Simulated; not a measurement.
# RhLiGa2, a composed functional: a self-consistent calculation at fixed positions

Program: an electronic-structure code (development build), plane waves with its own PAW datasets. The cell is a known structure type with other elements put in, then strained and with its atoms displaced. It was generated, and needn't be a real material.

## Input

Lengths are in Å, energies in eV and positions fractional. Keys for the starting density, mixing and convergence are left out.

```yaml
crystal:
  lattice:
    - [-0.002768, 2.964312, 2.962018]
    - [2.965705, 0.001435, 2.957815]
    - [2.967522, 2.961927, -0.000382]
  atoms:
    - { symbol: Rh, position: [0.987262, 0.990169, 0.012667] }
    - { symbol: Li, position: [0.504947, 0.528366, 0.520492] }
    - { symbol: Ga, position: [0.256495, 0.212435, 0.260495] }
    - { symbol: Ga, position: [0.746231, 0.743858, 0.757389] }
kpoints:
  mp_grid: { grid: [5, 5, 5], shift: [0.0, 0.0, 0.0] }
magnetization:
  spin_polarized: false
scf:
  occupations: { method: gaussian, width: 0.0109 }
  lower_state_search: "off"
hamiltonian:
  pseudopotentials: { kind: paw }
  xc:
    exchange: { pbe: { weight: 1.0, kappa: 0.626, mu: 0.1052 } }
    correlation: { pbe: { weight: 1.0, beta: 0.0767 } }
basis:
  ecutwfc: 420
```

## Result

- Free energy: -13966.3243 eV per cell, -3491.5811 eV per atom (its zero depends on the PAW datasets)
- Energy extrapolated to zero smearing: -13966.3242 eV per cell
- Valence electrons: 46
- k-points at the start of the run: 63
- Spin: not polarised

Electrons near each atom are the smooth valence density's integral over a sphere (radii in Å: Rh 1.40, Li 1.40, Ga 1.40). The spheres may overlap, only waves up to 11 Å⁻¹ are summed, and the values aren't ionic charges.

| Atom | Electrons |
|---|---|
| Rh 1 | 16.69 |
| Li 2 | 3.38 |
| Ga 3 | 12.32 |
| Ga 4 | 12.31 |

Long-wave Fourier components of the smooth valence density, as its integral over the cell times exp(-iG·r), in electrons:

| h k l | d, Å | Re | Im |
|---|---|---|---|
| 1 0 0 | 3.426 | 9.16 | 1.03 |
| 0 0 1 | 3.422 | 9.61 | -0.67 |
| 1 1 1 | 3.421 | 8.82 | 1.36 |
| 0 1 0 | 3.419 | 11.7 | 1.37 |
| 0 1 1 | 2.968 | -5.47 | -2.24 |
| 1 0 1 | 2.962 | -5.48 | 0.87 |
| 1 1 0 | 2.960 | -5.47 | -1.21 |
| 1 0 -1 | 2.098 | 22.8 | 1.95 |
| 1 -1 0 | 2.097 | 22.6 | -1.72 |
| 1 1 2 | 2.096 | 22.7 | -0.56 |
| 2 1 1 | 2.095 | 22.7 | 1.37 |
| 1 2 1 | 2.094 | 22.1 | 3.08 |
| 0 1 -1 | 2.093 | 22.4 | 3.66 |
| 1 -1 -1 | 1.790 | 5.63 | 0.02 |

This state isn't known to be the ground state.
